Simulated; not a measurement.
# Cs5Li2N2, r2SCAN: a self-consistent calculation at fixed positions

Program: an electronic-structure code (development build), plane waves with its own PAW datasets. The system is an isolated atom, molecule or cluster in a periodic box.

## Input

Lengths are in Å, energies in eV and positions fractional. Keys for the starting density, mixing and convergence are left out.

```yaml
crystal:
  lattice:
    - [13.822199, 0.0, 0.0]
    - [0.0, 13.943206, 0.0]
    - [0.0, 0.0, 13.250379]
  atoms:
    - { symbol: Cs, position: [0.627130396, 0.715504744, 0.417050892], spin: 0.111 }
    - { symbol: Li, position: [0.708044217, 0.540574595, 0.493563518], spin: 0.111 }
    - { symbol: "N", position: [0.54195999, 0.274854868, 0.365717853], spin: 0.111 }
    - { symbol: Cs, position: [0.661995573, 0.486582675, 0.288196943], spin: 0.111 }
    - { symbol: Cs, position: [0.491971166, 0.506146212, 0.504669725], spin: 0.111 }
    - { symbol: Cs, position: [0.37734028, 0.280729823, 0.575781865], spin: 0.111 }
    - { symbol: "N", position: [0.451584325, 0.725145132, 0.632066931], spin: 0.111 }
    - { symbol: Cs, position: [0.326342421, 0.501409616, 0.711803057], spin: 0.111 }
    - { symbol: Li, position: [0.291955783, 0.461024429, 0.503390352], spin: 0.111 }
kpoints:
  mp_grid: { grid: [1, 1, 1], shift: [0.0, 0.0, 0.0] }
magnetization:
  spin_polarized: true
scf:
  occupations: { method: gaussian, width: 0.0591 }
hamiltonian:
  pseudopotentials: { kind: paw }
  xc: r2scan
basis:
  ecutwfc: 500
```

## Result

- Free energy: -29594.6475 eV per cell, -3288.2942 eV per atom (its zero depends on the PAW datasets)
- Energy extrapolated to zero smearing: -29594.6475 eV per cell
- Valence electrons: 61
- k-points at the start of the run: 1
- Spin: collinear
- Total spin moment of the cell: about 7.0 μB

Electrons near each atom are the smooth valence density's integral over a sphere (radii in Å: Cs 1.40, Li 1.40, N 1.02). The spheres may overlap, only waves up to 11 Å⁻¹ are summed, and the values aren't ionic charges. The spin moments are the program's own, from other spheres that don't overlap.

| Atom | Electrons | Spin moment, μB |
|---|---|---|
| Cs 1 | 6.70 | 0.07 |
| Li 2 | 2.54 | 0.21 |
| N 3 | 4.24 | 1.95 |
| Cs 4 | 6.70 | 0.07 |
| Cs 5 | 6.73 | 0.07 |
| Cs 6 | 6.70 | 0.07 |
| N 7 | 4.23 | 1.99 |
| Cs 8 | 6.70 | 0.07 |
| Li 9 | 2.57 | 0.20 |

Long-wave Fourier components of the smooth valence density, as its integral over the cell times exp(-iG·r), in electrons:

| h k l | d, Å | Re | Im |
|---|---|---|---|
| 0 1 0 | 13.943 | -35.8 | -0.32 |
| 1 0 0 | 13.822 | -39.8 | -0.75 |
| 0 0 1 | 13.250 | -39.8 | -0.19 |
| 1 1 0 | 9.816 | 12.2 | 0.81 |
| 1 -1 0 | 9.816 | 29.4 | 0.32 |
| 0 1 1 | 9.605 | 20.2 | -0.09 |
| 0 1 -1 | 9.605 | 22.2 | 0.00 |
| 1 0 1 | 9.565 | 47.7 | 1.06 |
| 1 0 -1 | 9.565 | 6.77 | 0.13 |
| 1 1 1 | 7.888 | -16.2 | -0.73 |
| 1 1 -1 | 7.888 | 6.05 | -0.02 |
| 1 -1 1 | 7.888 | -38.0 | -0.59 |
| 1 -1 -1 | 7.888 | -5.01 | -0.09 |
| 0 2 0 | 6.972 | 3.32 | 0.16 |

This state isn't known to be the ground state.
